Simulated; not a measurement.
# Ni, PBE: a self-consistent calculation at fixed positions

Program: an electronic-structure code (development build), plane waves with its own PAW datasets. The system is an isolated atom, molecule or cluster in a periodic box.

## Input

Lengths are in Å, energies in eV and positions fractional. Keys for the starting density, mixing and convergence are left out.

```yaml
crystal:
  lattice:
    - [9.611764, 0.0, 0.0]
    - [0.0, 9.08329, 0.0]
    - [0.0, 0.0, 9.127105]
  atoms:
    - { symbol: Ni, position: [0.5, 0.5, 0.5], spin: 2.0 }
kpoints:
  mp_grid: { grid: [1, 1, 1], shift: [0.0, 0.0, 0.0] }
magnetization:
  spin_polarized: true
scf:
  occupations: { method: fermi_dirac, width: 0.0321 }
hamiltonian:
  pseudopotentials: { kind: paw }
  xc: pbe
basis:
  ecutwfc: 420
```

## Result

- Free energy: -5834.9945 eV per cell, -5834.9945 eV per atom (its zero depends on the PAW datasets)
- Energy extrapolated to zero smearing: -5834.9734 eV per cell
- Valence electrons: 18
- k-points at the start of the run: 1 (the crystal's symmetry wasn't imposed)
- Spin: collinear
- Total spin moment of the cell: about 2.0 μB

Electrons near each atom are the smooth valence density's integral over a sphere (radii in Å: Ni 1.38). The spheres may overlap, only waves up to 11 Å⁻¹ are summed, and the values aren't ionic charges. The spin moments are the program's own, from other spheres that don't overlap.

| Atom | Electrons | Spin moment, μB |
|---|---|---|
| Ni 1 | 16.79 | 2.00 |

Long-wave Fourier components of the smooth valence density, as its integral over the cell times exp(-iG·r), in electrons:

| h k l | d, Å | Re | Im |
|---|---|---|---|
| 1 0 0 | 9.612 | -17.4 | 0.00 |
| 0 0 1 | 9.127 | -17.3 | 0.00 |
| 0 1 0 | 9.083 | -17.3 | 0.00 |
| 1 0 1 | 6.619 | 16.8 | 0.00 |
| 1 0 -1 | 6.619 | 16.8 | 0.00 |
| 1 1 0 | 6.602 | 16.7 | 0.00 |
| 1 -1 0 | 6.602 | 16.8 | 0.00 |
| 0 1 1 | 6.438 | 16.7 | 0.00 |
| 0 1 -1 | 6.438 | 16.7 | 0.00 |
| 1 1 1 | 5.349 | -16.2 | 0.00 |
| 1 1 -1 | 5.349 | -16.2 | 0.00 |
| 1 -1 1 | 5.349 | -16.2 | 0.00 |
| 1 -1 -1 | 5.349 | -16.2 | 0.00 |
| 2 0 0 | 4.806 | 15.8 | 0.00 |

This state isn't known to be the ground state.
